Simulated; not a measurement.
# Cu2O6V2, PBE: a self-consistent calculation at fixed positions

Program: an electronic-structure code (development build), plane waves with its own PAW datasets. The cell is strained, with displaced atoms. It was generated, and needn't be a real material.

## Input

Lengths are in Å, energies in eV and positions fractional. Keys for the starting density, mixing and convergence are left out.

```yaml
crystal:
  lattice:
    - [2.582442, 4.388563, -0.03419]
    - [-2.336796, 4.246739, -0.018971]
    - [-0.09627, -2.907451, 4.833043]
  atoms:
    - { symbol: Cu, position: [0.141708, 0.164683, 0.43666] }
    - { symbol: Cu, position: [0.856746, 0.857635, 0.57315] }
    - { symbol: O, position: [0.439074, 0.711636, 0.234934] }
    - { symbol: O, position: [0.068038, 0.439279, 0.208898] }
    - { symbol: O, position: [0.694522, 0.074362, 0.23883] }
    - { symbol: O, position: [0.561882, 0.271436, 0.761508] }
    - { symbol: O, position: [0.925987, 0.541683, 0.76583] }
    - { symbol: O, position: [0.282096, 0.93724, 0.773631] }
    - { symbol: V, position: [0.346884, 0.3612, 0.075342] }
    - { symbol: V, position: [0.670178, 0.643866, 0.937134] }
kpoints:
  mp_grid: { grid: [4, 5, 4], shift: [0.0, 0.5, 0.5] }
magnetization:
  spin_polarized: false
scf:
  occupations: { method: fermi_dirac }
  lower_state_search: "off"
hamiltonian:
  pseudopotentials: { kind: paw }
  xc: pbe
basis:
  ecutwfc: 420
```

## Result

- Free energy: -22481.4694 eV per cell, -2248.1469 eV per atom (its zero depends on the PAW datasets)
- Energy extrapolated to zero smearing: -22481.4524 eV per cell
- Valence electrons: 100
- k-points at the start of the run: 40
- Spin: not polarised

Electrons near each atom are the smooth valence density's integral over a sphere (radii in Å: Cu 1.40, O 0.95, V 1.40). The spheres may overlap, only waves up to 11 Å⁻¹ are summed, and the values aren't ionic charges.

| Atom | Electrons |
|---|---|
| Cu 1 | 18.53 |
| Cu 2 | 18.65 |
| O 3 | 5.72 |
| O 4 | 5.79 |
| O 5 | 5.74 |
| O 6 | 5.67 |
| O 7 | 5.76 |
| O 8 | 5.69 |
| V 9 | 14.27 |
| V 10 | 13.74 |

Long-wave Fourier components of the smooth valence density, as its integral over the cell times exp(-iG·r), in electrons:

| h k l | d, Å | Re | Im |
|---|---|---|---|
| 0 0 1 | 4.815 | -7.65 | 0.35 |
| 1 0 0 | 4.177 | 6.83 | 0.62 |
| 1 1 -1 | 4.146 | 3.78 | -0.74 |
| 0 1 0 | 4.003 | 3.79 | -2.12 |
| 1 0 -1 | 3.762 | -10.9 | -1.73 |
| 1 1 0 | 3.683 | -17.8 | 0.55 |
| 0 1 -1 | 3.611 | -13.3 | -0.34 |
| 1 1 -2 | 2.785 | -39.1 | -1.11 |
| 1 0 1 | 2.771 | -36.1 | 1.85 |
| 0 1 1 | 2.728 | -36.1 | 3.34 |
| 2 1 -1 | 2.546 | 30.5 | -2.26 |
| 1 -1 0 | 2.457 | 28.1 | 1.21 |
| 1 0 -2 | 2.424 | 2.24 | 0.36 |
| 1 2 -1 | 2.422 | 28.9 | -4.01 |

This state isn't known to be the ground state.
